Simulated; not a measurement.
# Rh4Er2, PBE: a self-consistent calculation at fixed positions

Program: an electronic-structure code (development build), plane waves with its own PAW datasets. The cell is a known structure type with other elements put in, then strained and with its atoms displaced. It was generated, and needn't be a real material.

## Input

Lengths are in Å, energies in eV and positions fractional. Keys for the starting density, mixing and convergence are left out.

```yaml
crystal:
  lattice:
    - [-0.051795, 3.704574, 3.622312]
    - [3.841621, -0.056206, 3.626723]
    - [3.865977, 3.733341, -0.080562]
  atoms:
    - { symbol: Rh, position: [0.595533, 0.634658, 0.637282] }
    - { symbol: Rh, position: [0.118412, 0.651526, 0.594252] }
    - { symbol: Rh, position: [0.649126, 0.640131, 0.099384] }
    - { symbol: Rh, position: [0.594368, 0.128606, 0.651314] }
    - { symbol: Er, position: [0.029515, 0.985699, 0.964096] }
    - { symbol: Er, position: [0.271089, 0.23684, 0.238123] }
kpoints:
  mp_grid: { grid: [4, 4, 4], shift: [0.5, 0.0, 0.5] }
magnetization:
  spin_polarized: false
scf:
  occupations: { method: fermi_dirac }
  lower_state_search: "off"
hamiltonian:
  pseudopotentials: { kind: paw }
  xc: pbe
basis:
  ecutwfc: 420
```

## Result

- Free energy: -49786.9913 eV per cell, -8297.8319 eV per atom (its zero depends on the PAW datasets)
- Energy extrapolated to zero smearing: -49786.3692 eV per cell
- Valence electrons: 112
- k-points at the start of the run: 32
- Spin: not polarised

Electrons near each atom are the smooth valence density's integral over a sphere (radii in Å: Rh 1.40, Er 1.40). The spheres may overlap, only waves up to 11 Å⁻¹ are summed, and the values aren't ionic charges.

| Atom | Electrons |
|---|---|
| Rh 1 | 16.40 |
| Rh 2 | 16.36 |
| Rh 3 | 16.36 |
| Rh 4 | 16.40 |
| Er 5 | 20.12 |
| Er 6 | 20.08 |

Long-wave Fourier components of the smooth valence density, as the integral over the cell of the density times exp(-iG·r), in electrons:

| h k l | d, Å | Re | Im |
|---|---|---|---|
| 0 0 1 | 4.395 | 1.58 | 7.34 |
| 0 1 0 | 4.357 | 2.93 | 5.85 |
| 1 0 0 | 4.347 | -5.46 | -3.79 |
| 1 1 1 | 4.269 | -2.60 | 1.40 |
| 0 1 1 | 3.879 | -0.49 | 2.46 |
| 1 0 1 | 3.746 | -1.32 | 1.35 |
| 1 1 0 | 3.663 | -2.09 | -0.55 |
| 1 -1 0 | 2.705 | 26.2 | -8.86 |
| 1 0 -1 | 2.691 | 25.0 | 2.21 |
| 1 1 2 | 2.685 | 25.5 | 6.53 |
| 0 1 -1 | 2.650 | 26.2 | -3.82 |
| 1 2 1 | 2.637 | 25.8 | 1.97 |
| 2 1 1 | 2.590 | 25.8 | -5.67 |
| 0 1 2 | 2.333 | 15.8 | 32.8 |

This state isn't known to be the ground state. Spin polarisation was switched off, and a magnetic state may lie much lower.
